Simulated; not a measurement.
# Ho2Cl2O4H4, revPBE: a self-consistent calculation at fixed positions

Program: an electronic-structure code (development build), plane waves with its own PAW datasets. The cell matches entry 4315695 of the Crystallography Open Database, at 1.007 times its volume per atom.

## Input

Lengths are in Å, energies in eV and positions fractional. Keys for the starting density, mixing and convergence are left out.

```yaml
crystal:
  lattice:
    - [6.22785242, 0.0, 0.0]
    - [0.0, 3.63082573, 0.0]
    - [-1.94447236, 0.0, 6.33990245]
  atoms:
    - { symbol: Ho, position: [0.28667, 0.25, 0.11399] }
    - { symbol: Ho, position: [0.71333, 0.75, 0.88601] }
    - { symbol: Cl, position: [0.233, 0.75, 0.4283] }
    - { symbol: Cl, position: [0.767, 0.25, 0.5717] }
    - { symbol: O, position: [0.1046, 0.75, 0.9101] }
    - { symbol: O, position: [0.8954, 0.25, 0.0899] }
    - { symbol: H, position: [0.1276, 0.75, 0.7698] }
    - { symbol: H, position: [0.8724, 0.25, 0.2302] }
    - { symbol: O, position: [0.5498, 0.75, 0.163] }
    - { symbol: O, position: [0.4502, 0.25, 0.837] }
    - { symbol: H, position: [0.6611, 0.75, 0.303] }
    - { symbol: H, position: [0.3389, 0.25, 0.697] }
kpoints:
  mp_grid: { grid: [3, 5, 3], shift: [0.0, 0.0, 0.0] }
magnetization:
  spin_polarized: false
scf:
  occupations: { method: fermi_dirac, width: 0.0851 }
  lower_state_search: "off"
hamiltonian:
  pseudopotentials: { kind: paw }
  xc: revpbe
basis:
  ecutwfc: 420
```

## Result

- Free energy: -27164.9760 eV per cell, -2263.7480 eV per atom (its zero depends on the PAW datasets)
- Energy extrapolated to zero smearing: -27164.3850 eV per cell
- Valence electrons: 84
- k-points at the start of the run: 15
- Spin: not polarised

Electrons near each atom are the smooth valence density's integral over a sphere (radii in Å: Ho 1.40, Cl 1.28, O 0.95, H 0.66). The spheres may overlap, only waves up to 11 Å⁻¹ are summed, and the values aren't ionic charges.

| Atom | Electrons |
|---|---|
| Ho 1 | 18.86 |
| Ho 2 | 18.86 |
| Cl 3 | 6.26 |
| Cl 4 | 6.26 |
| O 5 | 5.87 |
| O 6 | 5.87 |
| H 7 | 1.02 |
| H 8 | 1.02 |
| O 9 | 5.86 |
| O 10 | 5.86 |
| H 11 | 1.02 |
| H 12 | 1.02 |

Long-wave Fourier components of the smooth valence density, as its integral over the cell times exp(-iG·r), in electrons:

| h k l | d, Å | Re | Im |
|---|---|---|---|
| 0 0 1 | 6.340 | 32.1 | 0.00 |
| 1 0 0 | 5.954 | -8.57 | 0.00 |
| 1 0 -1 | 5.160 | 13.6 | 0.00 |
| 1 0 1 | 3.817 | -20.1 | 0.00 |
| 1 0 -2 | 3.217 | 20.3 | 0.00 |
| 0 0 2 | 3.170 | 6.48 | 0.00 |
| 0 1 1 | 3.151 | -12.0 | 0.00 |
| 0 1 -1 | 3.151 | 12.0 | 0.00 |
| 1 1 0 | 3.100 | -16.8 | 0.00 |
| 1 -1 0 | 3.100 | 16.8 | 0.00 |
| 2 0 -1 | 3.062 | -13.7 | 0.00 |
| 2 0 0 | 2.977 | -21.7 | 0.00 |
| 1 1 -1 | 2.970 | -14.3 | 0.00 |
| 1 -1 -1 | 2.970 | 14.3 | 0.00 |

This state isn't known to be the ground state.
